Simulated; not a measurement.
# O3TiLa, r2SCAN +U: a self-consistent calculation at fixed positions

Program: an electronic-structure code (development build), plane waves with its own PAW datasets. The cell is strained, with displaced atoms. It was generated, and needn't be a real material.

## Input

Lengths are in Å, energies in eV and positions fractional. Keys for the starting density, mixing and convergence are left out.

```yaml
crystal:
  lattice:
    - [3.872466, 0.000155, 0.000198]
    - [0.000155, 3.872027, -1.1e-05]
    - [0.000198, -1.1e-05, 3.872359]
  atoms:
    - { symbol: O, position: [0.513645, 0.453841, 0.058373] }
    - { symbol: O, position: [0.00302, 0.54605, 0.510499] }
    - { symbol: O, position: [0.478784, 0.018827, 0.534893] }
    - { symbol: Ti, position: [0.458568, 0.483135, 0.5295] }
    - { symbol: La, position: [0.007156, 0.027032, 0.012982] }
kpoints:
  mp_grid: { grid: [5, 5, 5], shift: [0.0, 0.0, 0.0] }
magnetization:
  spin_polarized: true
scf:
  occupations: { method: methfessel_paxton, width: 0.2752 }
hamiltonian:
  pseudopotentials: { kind: paw }
  xc: r2scan
  hubbard:
    projectors: all-electron-ortho-atomic
    sites: [{ species: Ti, l: d, u_eff: 5.54 }]
basis:
  ecutwfc: 500
```

## Result

- Free energy: -10479.3399 eV per cell, -2095.8680 eV per atom (its zero depends on the PAW datasets)
- Energy extrapolated to zero smearing: -10479.3402 eV per cell
- Valence electrons: 41
- k-points at the start of the run: 63
- Spin: collinear
- Total spin moment of the cell: about 1.0 μB

Electrons near each atom are the smooth valence density's integral over a sphere (radii in Å: O 0.95, Ti 1.40, La 1.40). The spheres may overlap, only waves up to 11 Å⁻¹ are summed, and the values aren't ionic charges. The spin moments are the program's own, from other spheres that don't overlap.

| Atom | Electrons | Spin moment, μB |
|---|---|---|
| O 1 | 5.86 | 0.01 |
| O 2 | 5.87 | -0.01 |
| O 3 | 5.87 | 0.00 |
| Ti 4 | 12.68 | 0.60 |
| La 5 | 8.14 | 0.03 |

Eigenvalues of the Hubbard occupation matrices (spin up; spin down):

- Ti 4 3d: 0.11 0.12 0.23 0.24 0.94; 0.08 0.10 0.11 0.22 0.22

Long-wave Fourier components of the smooth valence density, as its integral over the cell times exp(-iG·r), in electrons:

| h k l | d, Å | Re | Im |
|---|---|---|---|
| 1 0 0 | 3.873 | -7.76 | -2.83 |
| 0 0 1 | 3.872 | -8.10 | 0.73 |
| 0 1 0 | 3.872 | -7.70 | -2.51 |
| 1 0 1 | 2.738 | 6.23 | 1.98 |
| 1 1 0 | 2.738 | 5.32 | 3.82 |
| 1 0 -1 | 2.738 | 5.05 | 3.15 |
| 0 1 -1 | 2.738 | 6.33 | -2.41 |
| 0 1 1 | 2.738 | 5.69 | -1.13 |
| 1 -1 0 | 2.738 | 5.83 | -2.35 |
| 1 1 1 | 2.236 | 6.89 | -4.24 |
| 1 -1 1 | 2.236 | 6.16 | -1.32 |
| 1 1 -1 | 2.236 | 7.31 | -1.27 |
| 1 -1 -1 | 2.236 | 6.86 | 1.30 |
| 2 0 0 | 1.936 | 14.0 | 2.37 |

This state isn't known to be the ground state.
